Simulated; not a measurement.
# Cu2GeZnS4, r2SCAN: a self-consistent calculation at fixed positions

Program: an electronic-structure code (development build), plane waves with its own PAW datasets. The cell is a known structure type with other elements put in, at an estimated volume. It was generated, and needn't be a real material.

## Input

Lengths are in Å, energies in eV and positions fractional. Keys for the starting density, mixing and convergence are left out.

```yaml
crystal:
  lattice:
    - [0.0, 5.33382884, 0.0]
    - [5.33382884, 0.0, 0.0]
    - [2.66691492, 2.66691492, -5.25055797]
  atoms:
    - { symbol: Cu, position: [0.25, 0.75, 0.5] }
    - { symbol: Cu, position: [0.75, 0.25, 0.5] }
    - { symbol: Ge, position: [0.5, 0.5, 0.0] }
    - { symbol: Zn, position: [0.0, 0.0, 0.0] }
    - { symbol: S, position: [0.3794, 0.3794, 0.7526] }
    - { symbol: S, position: [0.6206, 0.132, 0.2474] }
    - { symbol: S, position: [0.868, 0.868, 0.7526] }
    - { symbol: S, position: [0.132, 0.6206, 0.2474] }
kpoints:
  mp_grid: { grid: [4, 4, 4], shift: [0.0, 0.0, 0.5] }
magnetization:
  spin_polarized: false
scf:
  occupations: { method: fermi_dirac, width: 0.0281 }
  lower_state_search: "off"
hamiltonian:
  pseudopotentials: { kind: paw }
  xc: r2scan
basis:
  ecutwfc: 500
```

## Result

- Free energy: -24518.7565 eV per cell, -3064.8446 eV per atom (its zero depends on the PAW datasets)
- Energy extrapolated to zero smearing: -24518.7565 eV per cell
- Valence electrons: 88
- k-points at the start of the run: 11
- Spin: not polarised

Electrons near each atom are the smooth valence density's integral over a sphere (radii in Å: Cu 1.40, Ge 1.40, Zn 1.40, S 1.32). The spheres may overlap, only waves up to 11 Å⁻¹ are summed, and the values aren't ionic charges.

| Atom | Electrons |
|---|---|
| Cu 1 | 18.82 |
| Cu 2 | 18.82 |
| Ge 3 | 13.31 |
| Zn 4 | 11.53 |
| S 5 | 5.48 |
| S 6 | 5.48 |
| S 7 | 5.48 |
| S 8 | 5.48 |

Long-wave Fourier components of the smooth valence density, as its integral over the cell times exp(-iG·r), in electrons:

| h k l | d, Å | Re | Im |
|---|---|---|---|
| 0 0 1 | 5.251 | -11.8 | 0.00 |
| 0 1 0 | 4.755 | -1.95 | 0.00 |
| 1 0 0 | 4.755 | -1.95 | 0.00 |
| 0 1 1 | 4.755 | -1.95 | 0.00 |
| 1 0 1 | 4.755 | -1.95 | 0.00 |
| 1 1 1 | 3.772 | -11.9 | 0.00 |
| 1 -1 0 | 3.772 | -11.9 | 0.00 |
| 1 1 0 | 3.063 | 47.6 | 10.9 |
| 1 1 2 | 3.063 | 47.6 | -10.9 |
| 1 -1 1 | 3.063 | 47.6 | 10.9 |
| 1 -1 -1 | 3.063 | 47.6 | -10.9 |
| 0 1 2 | 2.926 | -0.80 | 0.00 |
| 0 1 -1 | 2.926 | -0.80 | 0.00 |
| 1 0 2 | 2.926 | -0.80 | 0.00 |

This state isn't known to be the ground state.
